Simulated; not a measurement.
# Pd2F4Pt, PBE: a self-consistent calculation at fixed positions

Program: an electronic-structure code (development build), plane waves with its own PAW datasets. The cell is a crystal's, with a point defect. It was generated, and needn't be a real material.

## Input

Lengths are in Å, energies in eV and positions fractional. Keys for the starting density, mixing and convergence are left out.

```yaml
crystal:
  lattice:
    - [5.329694, 0.013952, -0.047583]
    - [0.013952, 5.310386, 0.042734]
    - [-0.032538, 0.029222, 3.665476]
  atoms:
    - { symbol: Pd, position: [0.986161, 0.982464, 0.004534] }
    - { symbol: Pd, position: [0.506875, 0.495653, 0.53202] }
    - { symbol: F, position: [0.330679, 0.292341, 0.007232] }
    - { symbol: F, position: [0.174733, 0.814118, 0.492168] }
    - { symbol: F, position: [0.695602, 0.692379, 0.04548] }
    - { symbol: F, position: [0.791061, 0.188238, 0.501614] }
    - { symbol: Pt, position: [0.527894, 0.044193, 0.18823] }
kpoints:
  mp_grid: { grid: [4, 4, 5], shift: [0.5, 0.0, 0.5] }
magnetization:
  spin_polarized: false
scf:
  occupations: { method: fermi_dirac }
  lower_state_search: "off"
hamiltonian:
  pseudopotentials: { kind: paw }
  xc: pbe
basis:
  ecutwfc: 420
```

## Result

- Free energy: -29692.1121 eV per cell, -4241.7303 eV per atom (its zero depends on the PAW datasets)
- Energy extrapolated to zero smearing: -29691.9527 eV per cell
- Valence electrons: 82
- k-points at the start of the run: 40
- Spin: not polarised

Electrons near each atom are the smooth valence density's integral over a sphere (radii in Å: Pd 1.40, F 0.96, Pt 1.40). The spheres may overlap, only waves up to 11 Å⁻¹ are summed, and the values aren't ionic charges.

| Atom | Electrons |
|---|---|
| Pd 1 | 17.03 |
| Pd 2 | 16.97 |
| F 3 | 6.80 |
| F 4 | 6.62 |
| F 5 | 6.67 |
| F 6 | 6.71 |
| Pt 7 | 17.39 |

Long-wave Fourier components of the smooth valence density, as its integral over the cell times exp(-iG·r), in electrons:

| h k l | d, Å | Re | Im |
|---|---|---|---|
| 1 0 0 | 5.329 | -15.5 | 5.54 |
| 0 1 0 | 5.310 | 15.3 | -3.01 |
| 1 1 0 | 3.772 | 18.2 | 9.51 |
| 1 -1 0 | 3.751 | 17.1 | -5.14 |
| 0 0 1 | 3.665 | 4.68 | -11.5 |
| 1 0 -1 | 3.045 | 8.35 | -6.55 |
| 0 1 1 | 3.039 | 18.5 | -11.7 |
| 1 0 1 | 2.995 | 13.3 | 8.78 |
| 0 1 -1 | 2.994 | 20.6 | 11.7 |
| 2 0 0 | 2.664 | 16.0 | -2.93 |
| 0 2 0 | 2.655 | 13.7 | -2.94 |
| 1 -1 -1 | 2.653 | 14.6 | -9.25 |
| 1 1 -1 | 2.630 | -23.5 | -7.41 |
| 1 1 1 | 2.627 | -17.2 | 13.8 |

This state isn't known to be the ground state.
